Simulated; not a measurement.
# Sm6Sb2O6, r2SCAN: a self-consistent calculation at fixed positions

Program: an electronic-structure code (development build), plane waves with its own PAW datasets. The cell is a slab in vacuum. It was generated, and needn't be a real material.

## Input

Lengths are in Å, energies in eV and positions fractional. Keys for the starting density, mixing and convergence are left out.

```yaml
crystal:
  lattice:
    - [6.923883, 0.0, 0.0]
    - [-1.101687, -3.854898, 0.0]
    - [0.0, 0.0, 17.546024]
  atoms:
    - { symbol: Sm, position: [0.719017, 0.191615, 0.174997] }
    - { symbol: Sm, position: [0.168827, 0.949767, 0.107176] }
    - { symbol: Sm, position: [0.660801, 0.636079, 0.559115] }
    - { symbol: Sm, position: [0.974099, 0.809535, 0.310787] }
    - { symbol: Sm, position: [0.48749, 0.066457, 0.378178] }
    - { symbol: Sm, position: [0.138037, 0.359464, 0.486458] }
    - { symbol: Sb, position: [0.343691, 0.500872, 0.245846] }
    - { symbol: Sb, position: [0.551032, 0.629896, 0.028557] }
    - { symbol: O, position: [0.004534, 0.390964, 0.087249] }
    - { symbol: O, position: [0.87833, 0.785136, 0.186239] }
    - { symbol: O, position: [0.518503, 0.543825, 0.444515] }
    - { symbol: O, position: [0.133648, 0.876466, 0.424667] }
    - { symbol: O, position: [0.836472, 0.232357, 0.550982] }
    - { symbol: O, position: [0.793311, 0.199985, 0.320987] }
kpoints:
  mp_grid: { grid: [3, 5, 1], shift: [0.5, 0.0, 0.0] }
magnetization:
  spin_polarized: false
scf:
  occupations: { method: cold, width: 0.0568 }
hamiltonian:
  pseudopotentials: { kind: paw }
  xc: r2scan
basis:
  ecutwfc: 500
```

## Result

- Free energy: -65947.6361 eV per cell, -4710.5454 eV per atom (its zero depends on the PAW datasets)
- Energy extrapolated to zero smearing: -65947.6450 eV per cell
- Valence electrons: 162
- k-points at the start of the run: 8
- Spin: not polarised

Electrons near each atom are the smooth valence density's integral over a sphere (radii in Å: Sm 1.40, Sb 1.40, O 0.95). The spheres may overlap, only waves up to 11 Å⁻¹ are summed, and the values aren't ionic charges.

| Atom | Electrons |
|---|---|
| Sm 1 | 13.69 |
| Sm 2 | 13.65 |
| Sm 3 | 13.78 |
| Sm 4 | 13.79 |
| Sm 5 | 13.79 |
| Sm 6 | 13.78 |
| Sb 7 | 13.21 |
| Sb 8 | 12.92 |
| O 9 | 5.61 |
| O 10 | 5.74 |
| O 11 | 5.71 |
| O 12 | 5.74 |
| O 13 | 5.66 |
| O 14 | 5.69 |

Long-wave Fourier components of the smooth valence density, as its integral over the cell times exp(-iG·r), in electrons:

| h k l | d, Å | Re | Im |
|---|---|---|---|
| 0 0 1 | 17.546 | -24.6 | -79.0 |
| 0 0 2 | 8.773 | 16.5 | -14.1 |
| 1 0 0 | 6.657 | -1.86 | 7.54 |
| 1 0 1 | 6.224 | -4.91 | -7.83 |
| 1 0 -1 | 6.224 | 3.41 | 3.29 |
| 0 0 3 | 5.849 | -13.8 | -7.48 |
| 1 0 2 | 5.303 | 4.19 | -9.65 |
| 1 0 -2 | 5.303 | -21.5 | 3.78 |
| 1 0 3 | 4.394 | -34.6 | 0.94 |
| 1 0 -3 | 4.394 | 9.08 | 2.09 |
| 0 0 4 | 4.386 | 3.37 | -17.8 |
| 0 1 0 | 3.855 | -6.30 | 3.09 |
| 1 -1 0 | 3.822 | 11.9 | 2.39 |
| 0 1 1 | 3.765 | 3.49 | -2.57 |

This state isn't known to be the ground state.
